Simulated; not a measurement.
# Sn4H2Au2, a composed functional: a self-consistent calculation at fixed positions

Program: an electronic-structure code (development build), plane waves with its own PAW datasets. The cell is a known structure type with other elements put in, at an estimated volume. It was generated, and needn't be a real material.

## Input

Lengths are in Å, energies in eV and positions fractional. Keys for the starting density, mixing and convergence are left out.

```yaml
crystal:
  lattice:
    - [4.229502, 0.0, 0.0]
    - [2.114751, -9.046692, 0.0]
    - [0.0, 0.0, -4.183227]
  atoms:
    - { symbol: Sn, position: [0.042, 0.916, 0.75] }
    - { symbol: Sn, position: [0.958, 0.084, 0.25] }
    - { symbol: H, position: [0.391, 0.218, 0.75] }
    - { symbol: H, position: [0.609, 0.782, 0.25] }
    - { symbol: Sn, position: [0.751, 0.498, 0.75] }
    - { symbol: Sn, position: [0.249, 0.502, 0.25] }
    - { symbol: Au, position: [0.174, 0.652, 0.75] }
    - { symbol: Au, position: [0.826, 0.348, 0.25] }
kpoints:
  mp_grid: { grid: [5, 2, 4], shift: [0.0, 0.0, 0.0] }
magnetization:
  spin_polarized: false
scf:
  occupations: { method: fermi_dirac }
  lower_state_search: "off"
hamiltonian:
  pseudopotentials: { kind: paw }
  xc: { exchange: { slater: 0.28, pbe: 0.72 }, correlation: pbesol }
basis:
  ecutwfc: 420
```

## Result

- Free energy: -50051.3068 eV per cell, -6256.4134 eV per atom (its zero depends on the PAW datasets)
- Energy extrapolated to zero smearing: -50051.2376 eV per cell
- Valence electrons: 96
- k-points at the start of the run: 18
- Spin: not polarised

Electrons near each atom are the smooth valence density's integral over a sphere (radii in Å: Sn 1.40, H 0.66, Au 1.40). The spheres may overlap, only waves up to 11 Å⁻¹ are summed, and the values aren't ionic charges.

| Atom | Electrons |
|---|---|
| Sn 1 | 12.52 |
| Sn 2 | 12.52 |
| H 3 | 0.48 |
| H 4 | 0.48 |
| Sn 5 | 12.75 |
| Sn 6 | 12.75 |
| Au 7 | 18.42 |
| Au 8 | 18.42 |

Long-wave Fourier components of the smooth valence density, as its integral over the cell times exp(-iG·r), in electrons:

| h k l | d, Å | Re | Im |
|---|---|---|---|
| 0 1 0 | 9.047 | -23.8 | 0.00 |
| 0 2 0 | 4.523 | 20.0 | 0.00 |
| 1 0 0 | 4.119 | 31.8 | 0.00 |
| 1 1 0 | 4.119 | 31.8 | 0.00 |
| 0 1 1 | 3.797 | -30.5 | 0.00 |
| 0 1 -1 | 3.797 | 30.5 | 0.00 |
| 1 2 0 | 3.463 | -12.7 | 0.00 |
| 1 -1 0 | 3.463 | -12.7 | 0.00 |
| 0 2 1 | 3.071 | 8.34 | 0.00 |
| 0 2 -1 | 3.071 | -8.34 | 0.00 |
| 0 3 0 | 3.016 | 5.23 | 0.00 |
| 1 0 1 | 2.935 | 9.38 | 0.00 |
| 1 0 -1 | 2.935 | -9.38 | 0.00 |
| 1 1 1 | 2.935 | -9.38 | 0.00 |

This state isn't known to be the ground state.
